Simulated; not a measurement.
# H4Ga6O2K2, PBE: a self-consistent calculation at fixed positions

Program: an electronic-structure code (development build), plane waves with its own PAW datasets. The cell is a known structure type with other elements put in, at an estimated volume. It was generated, and needn't be a real material.

## Input

Lengths are in Å, energies in eV and positions fractional. Keys for the starting density, mixing and convergence are left out.

```yaml
crystal:
  lattice:
    - [3.924193, 0.0, 0.0]
    - [0.0, 8.517253, 0.0]
    - [0.268166, 0.0, 7.329653]
  atoms:
    - { symbol: H, position: [0.3846, 0.7924, 0.3711] }
    - { symbol: H, position: [0.8846, 0.2076, 0.8711] }
    - { symbol: H, position: [0.378, 0.6502, 0.3373] }
    - { symbol: H, position: [0.878, 0.3498, 0.8373] }
    - { symbol: Ga, position: [0.3887, 0.0316, 0.0] }
    - { symbol: Ga, position: [0.8887, 0.9684, 0.5] }
    - { symbol: O, position: [0.3961, 0.7334, 0.2915] }
    - { symbol: O, position: [0.8961, 0.2666, 0.7915] }
    - { symbol: Ga, position: [0.9272, 0.454, 0.4054] }
    - { symbol: Ga, position: [0.4272, 0.546, 0.9054] }
    - { symbol: K, position: [0.9055, 0.7635, 0.1218] }
    - { symbol: K, position: [0.4055, 0.2365, 0.6218] }
    - { symbol: Ga, position: [0.1639, 0.2438, 0.2021] }
    - { symbol: Ga, position: [0.6639, 0.7562, 0.7021] }
kpoints:
  mp_grid: { grid: [5, 2, 3], shift: [0.0, 0.0, 0.5] }
magnetization:
  spin_polarized: false
scf:
  occupations: { method: fermi_dirac }
  lower_state_search: "off"
hamiltonian:
  pseudopotentials: { kind: paw }
  xc: pbe
basis:
  ecutwfc: 420
```

## Result

- Free energy: -26961.2566 eV per cell, -1925.8040 eV per atom (its zero depends on the PAW datasets)
- Energy extrapolated to zero smearing: -26961.1445 eV per cell
- Valence electrons: 112
- k-points at the start of the run: 16
- Spin: not polarised

Electrons near each atom are the smooth valence density's integral over a sphere (radii in Å: H 0.66, Ga 1.40, O 0.95, K 1.40). The spheres may overlap, only waves up to 11 Å⁻¹ are summed, and the values aren't ionic charges.

| Atom | Electrons |
|---|---|
| H 1 | 1.76 |
| H 2 | 1.76 |
| H 3 | 1.69 |
| H 4 | 1.69 |
| Ga 5 | 11.79 |
| Ga 6 | 11.79 |
| O 7 | 6.43 |
| O 8 | 6.43 |
| Ga 9 | 11.78 |
| Ga 10 | 11.78 |
| K 11 | 8.06 |
| K 12 | 8.06 |
| Ga 13 | 11.86 |
| Ga 14 | 11.86 |

Long-wave Fourier components of the smooth valence density, as its integral over the cell times exp(-iG·r), in electrons:

| h k l | d, Å | Re | Im |
|---|---|---|---|
| 0 1 0 | 8.517 | 1.10 | 0.00 |
| 0 1 1 | 5.556 | -2.68 | 0.04 |
| 0 1 -1 | 5.556 | 2.68 | 0.04 |
| 0 2 0 | 4.259 | -8.51 | 0.00 |
| 0 2 1 | 3.682 | 3.43 | -15.0 |
| 0 2 -1 | 3.682 | -3.43 | -15.0 |
| 0 0 2 | 3.665 | 2.11 | 2.72 |
| 1 1 0 | 3.562 | -16.0 | -12.1 |
| 1 -1 0 | 3.562 | 16.0 | 12.1 |
| 1 0 1 | 3.512 | -30.4 | -34.7 |
| 1 0 -1 | 3.406 | -2.77 | -0.56 |
| 0 1 2 | 3.366 | 12.5 | -19.2 |
| 0 1 -2 | 3.366 | 12.5 | 19.2 |
| 1 1 1 | 3.247 | -4.24 | 1.82 |

This state isn't known to be the ground state.
